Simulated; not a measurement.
# Se5Nd, PBE: a self-consistent calculation at fixed positions

Program: an electronic-structure code (development build), plane waves with its own PAW datasets. The cell is a known structure type with other elements put in, then strained and with its atoms displaced. It was generated, and needn't be a real material.

## Input

Lengths are in Å, energies in eV and positions fractional. Keys for the starting density, mixing and convergence are left out.

```yaml
crystal:
  lattice:
    - [6.096654, 0.006109, 0.004327]
    - [-3.043036, 5.210328, 0.027397]
    - [0.00342, 0.02698, 4.758903]
  atoms:
    - { symbol: Se, position: [0.313607, 0.64009, 0.002039] }
    - { symbol: Se, position: [0.642757, 0.291953, 0.990552] }
    - { symbol: Se, position: [0.521257, 0.006678, 0.484009] }
    - { symbol: Se, position: [0.509019, 0.542261, 0.507289] }
    - { symbol: Se, position: [0.995205, 0.453701, 0.490725] }
    - { symbol: Nd, position: [0.945423, 0.970026, 0.036728], spin: 3.0 }
kpoints:
  mp_grid: { grid: [4, 4, 4], shift: [0.5, 0.5, 0.0] }
magnetization:
  spin_polarized: true
scf:
  occupations: { method: gaussian, width: 0.0321 }
hamiltonian:
  pseudopotentials: { kind: paw }
  xc: pbe
basis:
  ecutwfc: 420
```

## Result

- Free energy: -34677.1019 eV per cell, -5779.5170 eV per atom (its zero depends on the PAW datasets)
- Energy extrapolated to zero smearing: -34677.0999 eV per cell
- Valence electrons: 94
- k-points at the start of the run: 32
- Spin: collinear
- Total spin moment of the cell: about 3.5 μB

Electrons near each atom are the smooth valence density's integral over a sphere (radii in Å: Se 1.40, Nd 1.40). The spheres may overlap, only waves up to 11 Å⁻¹ are summed, and the values aren't ionic charges. The spin moments are the program's own, from other spheres that don't overlap.

| Atom | Electrons | Spin moment, μB |
|---|---|---|
| Se 1 | 14.81 | -0.04 |
| Se 2 | 14.83 | -0.03 |
| Se 3 | 14.81 | -0.03 |
| Se 4 | 14.80 | -0.03 |
| Se 5 | 14.76 | -0.04 |
| Nd 6 | 11.40 | 3.55 |

Long-wave Fourier components of the smooth valence density, as its integral over the cell times exp(-iG·r), in electrons:

| h k l | d, Å | Re | Im |
|---|---|---|---|
| 1 0 0 | 5.268 | -18.0 | 4.66 |
| 1 -1 0 | 5.258 | -18.0 | 10.5 |
| 0 1 0 | 5.213 | -15.1 | -1.69 |
| 0 0 1 | 4.759 | -3.63 | -3.17 |
| 1 0 1 | 3.543 | 6.92 | -3.87 |
| 1 -1 -1 | 3.536 | 5.40 | -4.66 |
| 0 1 1 | 3.535 | 8.57 | -3.05 |
| 1 -1 1 | 3.521 | 7.72 | -4.18 |
| 1 0 -1 | 3.519 | 6.69 | 0.42 |
| 0 1 -1 | 3.495 | 7.00 | 2.79 |
| 2 -1 0 | 3.048 | 16.7 | 3.06 |
| 1 1 0 | 3.022 | 15.2 | 5.84 |
| 1 -2 0 | 3.017 | 15.9 | -16.5 |
| 2 0 0 | 2.634 | 24.4 | -2.08 |

This state isn't known to be the ground state. An open f shell has many self-consistent states, and a run often ends in a higher one.
